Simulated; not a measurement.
# Na4Au4O8, a composed functional: a self-consistent calculation at fixed positions

Program: an electronic-structure code (development build), plane waves with its own PAW datasets. The cell is a slab in vacuum. It was generated, and needn't be a real material.

## Input

Lengths are in Å, energies in eV and positions fractional. Keys for the starting density, mixing and convergence are left out.

```yaml
crystal:
  lattice:
    - [5.584503, 0.0, 0.0]
    - [-0.010998, -5.878292, 0.0]
    - [0.0, 0.0, 22.67799307]
  atoms:
    - { symbol: Na, position: [0.774303, 0.531222, 0.47611393] }
    - { symbol: Na, position: [0.718177, 0.777196, 0.62518729] }
    - { symbol: Na, position: [0.232287, 0.656995, 0.37481271] }
    - { symbol: Na, position: [0.21935, 0.832797, 0.53248208] }
    - { symbol: Au, position: [0.739401, 0.132003, 0.4134101] }
    - { symbol: Au, position: [0.722934, 0.339062, 0.57815535] }
    - { symbol: Au, position: [0.275638, 0.0784, 0.42155495] }
    - { symbol: Au, position: [0.227764, 0.299564, 0.5804632] }
    - { symbol: O, position: [0.032839, 0.894957, 0.42977922] }
    - { symbol: O, position: [0.005663, 0.075677, 0.59800936] }
    - { symbol: O, position: [0.486844, 0.34552, 0.39807088] }
    - { symbol: O, position: [0.497689, 0.485063, 0.56306156] }
    - { symbol: O, position: [0.999087, 0.304772, 0.40090344] }
    - { symbol: O, position: [0.985544, 0.509978, 0.55774342] }
    - { symbol: O, position: [0.474461, 0.887769, 0.44183993] }
    - { symbol: O, position: [0.491347, 0.0943, 0.6013074] }
kpoints:
  mp_grid: { grid: [3, 3, 1], shift: [0.5, 0.5, 0.0] }
magnetization:
  spin_polarized: false
scf:
  occupations: { method: fermi_dirac, width: 0.0718 }
  lower_state_search: "off"
hamiltonian:
  pseudopotentials: { kind: paw }
  xc:
    exchange: { pbe: { weight: 1.0, kappa: 0.635, mu: 0.1284 } }
    correlation: lyp
efield:
  axis: 3
  dipole_correction: true
basis:
  ecutwfc: 420
```

## Result

- Free energy: -62294.5132 eV per cell, -3893.4071 eV per atom (its zero depends on the PAW datasets)
- Energy extrapolated to zero smearing: -62294.5072 eV per cell
- Valence electrons: 160
- k-points at the start of the run: 5
- Spin: not polarised

Electrons near each atom are the smooth valence density's integral over a sphere (radii in Å: Na 1.40, Au 1.40, O 0.95). The spheres may overlap, only waves up to 11 Å⁻¹ are summed, and the values aren't ionic charges.

| Atom | Electrons |
|---|---|
| Na 1 | 8.44 |
| Na 2 | 8.26 |
| Na 3 | 8.38 |
| Na 4 | 8.34 |
| Au 5 | 18.51 |
| Au 6 | 19.59 |
| Au 7 | 19.55 |
| Au 8 | 18.83 |
| O 9 | 5.81 |
| O 10 | 5.68 |
| O 11 | 5.66 |
| O 12 | 6.28 |
| O 13 | 5.75 |
| O 14 | 5.84 |
| O 15 | 5.97 |
| O 16 | 5.66 |

Long-wave Fourier components of the smooth valence density, as the integral over the cell of the density times exp(-iG·r), in electrons:

| h k l | d, Å | Re | Im |
|---|---|---|---|
| 0 0 1 | 22.678 | -137 | -0.51 |
| 0 0 2 | 11.339 | 78.7 | 0.31 |
| 0 0 3 | 7.559 | -7.36 | 0.90 |
| 0 1 0 | 5.878 | 7.12 | -35.2 |
| 0 1 1 | 5.690 | -3.01 | 18.8 |
| 0 1 -1 | 5.690 | -7.95 | 42.0 |
| 0 0 4 | 5.670 | -51.0 | -2.83 |
| 1 0 0 | 5.585 | -2.07 | -2.54 |
| 1 0 1 | 5.423 | -6.63 | 1.86 |
| 1 0 -1 | 5.423 | 9.38 | 2.93 |
| 0 1 2 | 5.219 | -4.03 | 5.35 |
| 0 1 -2 | 5.219 | 6.13 | -39.3 |
| 1 0 2 | 5.010 | 10.7 | -1.66 |
| 1 0 -2 | 5.010 | -9.93 | -2.19 |

This state isn't known to be the ground state.
